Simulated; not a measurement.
# Pr2Co2AlC, a composed functional: a self-consistent calculation at fixed positions

Program: an electronic-structure code (development build), plane waves with its own PAW datasets. The cell is a slab in vacuum. It was generated, and needn't be a real material.

## Input

Lengths are in Å, energies in eV and positions fractional. Keys for the starting density, mixing and convergence are left out.

```yaml
crystal:
  lattice:
    - [3.99573, 0.0, 0.0]
    - [2.040701, -5.459025, 0.0]
    - [0.0, 0.0, 20.92855386]
  atoms:
    - { symbol: Pr, position: [0.434616, 0.574749, 0.5699823] }
    - { symbol: Pr, position: [0.18745, 0.088678, 0.48154241] }
    - { symbol: Co, position: [0.730592, 0.017691, 0.59385632] }
    - { symbol: Co, position: [0.907678, 0.603859, 0.45397494] }
    - { symbol: Al, position: [0.440662, 0.497054, 0.40614369] }
    - { symbol: C, position: [0.802785, 0.830497, 0.52207859] }
kpoints:
  mp_grid: { grid: [5, 4, 1], shift: [0.0, 0.0, 0.0] }
magnetization:
  spin_polarized: false
scf:
  occupations: { method: fermi_dirac }
  lower_state_search: "off"
hamiltonian:
  pseudopotentials: { kind: paw }
  xc: { exchange: { slater: 0.12, pbe: 0.88 }, correlation: pbe }
efield:
  axis: 3
  dipole_correction: true
  amplitude: 0.095
basis:
  ecutwfc: 420
```

## Result

- Free energy: -24817.7842 eV per cell, -4136.2974 eV per atom (its zero depends on the PAW datasets)
- Energy extrapolated to zero smearing: -24817.2817 eV per cell
- Valence electrons: 67
- k-points at the start of the run: 11
- Spin: not polarised

Electrons near each atom are the smooth valence density's integral over a sphere (radii in Å: Pr 1.40, Co 1.39, Al 1.40, C 1.06). The spheres may overlap, only waves up to 11 Å⁻¹ are summed, and the values aren't ionic charges.

| Atom | Electrons |
|---|---|
| Pr 1 | 10.44 |
| Pr 2 | 10.42 |
| Co 3 | 16.63 |
| Co 4 | 16.97 |
| Al 5 | 2.06 |
| C 6 | 3.85 |

Long-wave Fourier components of the smooth valence density, as its integral over the cell times exp(-iG·r), in electrons:

| h k l | d, Å | Re | Im |
|---|---|---|---|
| 0 0 1 | 20.929 | -60.7 | 7.41 |
| 0 0 2 | 10.464 | 44.2 | -11.3 |
| 0 0 3 | 6.976 | -23.1 | 9.57 |
| 0 1 0 | 5.459 | 2.54 | 9.89 |
| 0 1 1 | 5.282 | -0.66 | -0.61 |
| 0 1 -1 | 5.282 | -2.32 | -18.1 |
| 0 0 4 | 5.232 | 3.91 | -2.52 |
| 0 1 2 | 4.840 | -2.70 | -6.70 |
| 0 1 -2 | 4.840 | 0.40 | 22.2 |
| 0 1 3 | 4.299 | 6.14 | 10.2 |
| 0 1 -3 | 4.299 | 1.96 | -21.0 |
| 0 0 5 | 4.186 | 9.13 | -7.53 |
| 0 1 4 | 3.777 | -8.02 | -9.76 |
| 0 1 -4 | 3.777 | -3.19 | 14.9 |

This state isn't known to be the ground state.
